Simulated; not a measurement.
# Co2Gd, a composed functional: a self-consistent calculation at fixed positions

Program: an electronic-structure code (development build), plane waves with its own PAW datasets. The cell is a known structure type with other elements put in, at an estimated volume. It was generated, and needn't be a real material.

## Input

Lengths are in Å, energies in eV and positions fractional. Keys for the starting density, mixing and convergence are left out.

```yaml
crystal:
  lattice:
    - [0.0, 3.9652869, 0.0]
    - [3.9652869, 0.0, 0.0]
    - [1.98264345, 1.98264345, -4.78924259]
  atoms:
    - { symbol: Co, position: [0.75, 0.25, 0.5] }
    - { symbol: Co, position: [0.25, 0.75, 0.5] }
    - { symbol: Gd, position: [0.0, 0.0, 0.0] }
kpoints:
  mp_grid: { grid: [5, 5, 4], shift: [0.5, 0.5, 0.0] }
magnetization:
  spin_polarized: false
scf:
  occupations: { method: gaussian, width: 0.0177 }
  lower_state_search: "off"
hamiltonian:
  pseudopotentials: { kind: paw }
  xc: { exchange: rpw86, correlation: pbe }
basis:
  ecutwfc: 420
```

## Result

- Free energy: -19691.3758 eV per cell, -6563.7919 eV per atom (its zero depends on the PAW datasets)
- Energy extrapolated to zero smearing: -19691.3737 eV per cell
- Valence electrons: 52
- k-points at the start of the run: 33
- Spin: not polarised

Electrons near each atom are the smooth valence density's integral over a sphere (radii in Å: Co 1.39, Gd 1.40). The spheres may overlap, only waves up to 11 Å⁻¹ are summed, and the values aren't ionic charges.

| Atom | Electrons |
|---|---|
| Co 1 | 16.15 |
| Co 2 | 16.15 |
| Gd 3 | 15.79 |

Long-wave Fourier components of the smooth valence density, as its integral over the cell times exp(-iG·r), in electrons:

| h k l | d, Å | Re | Im |
|---|---|---|---|
| 0 0 1 | 4.789 | -16.0 | 0.00 |
| 0 1 0 | 3.664 | 12.2 | 0.00 |
| 0 1 1 | 3.664 | 12.2 | 0.00 |
| 1 0 0 | 3.664 | 12.2 | 0.00 |
| 1 0 1 | 3.664 | 12.2 | 0.00 |
| 1 1 1 | 2.804 | -14.2 | 0.00 |
| 1 -1 0 | 2.804 | -14.3 | 0.00 |
| 0 1 2 | 2.487 | 8.79 | 0.00 |
| 0 1 -1 | 2.487 | 8.79 | 0.00 |
| 1 0 2 | 2.487 | 8.79 | 0.00 |
| 1 0 -1 | 2.487 | 8.79 | 0.00 |
| 1 1 0 | 2.420 | 30.7 | 0.00 |
| 1 1 2 | 2.420 | 30.7 | 0.00 |
| 1 -1 1 | 2.420 | 30.7 | 0.00 |

This state isn't known to be the ground state.
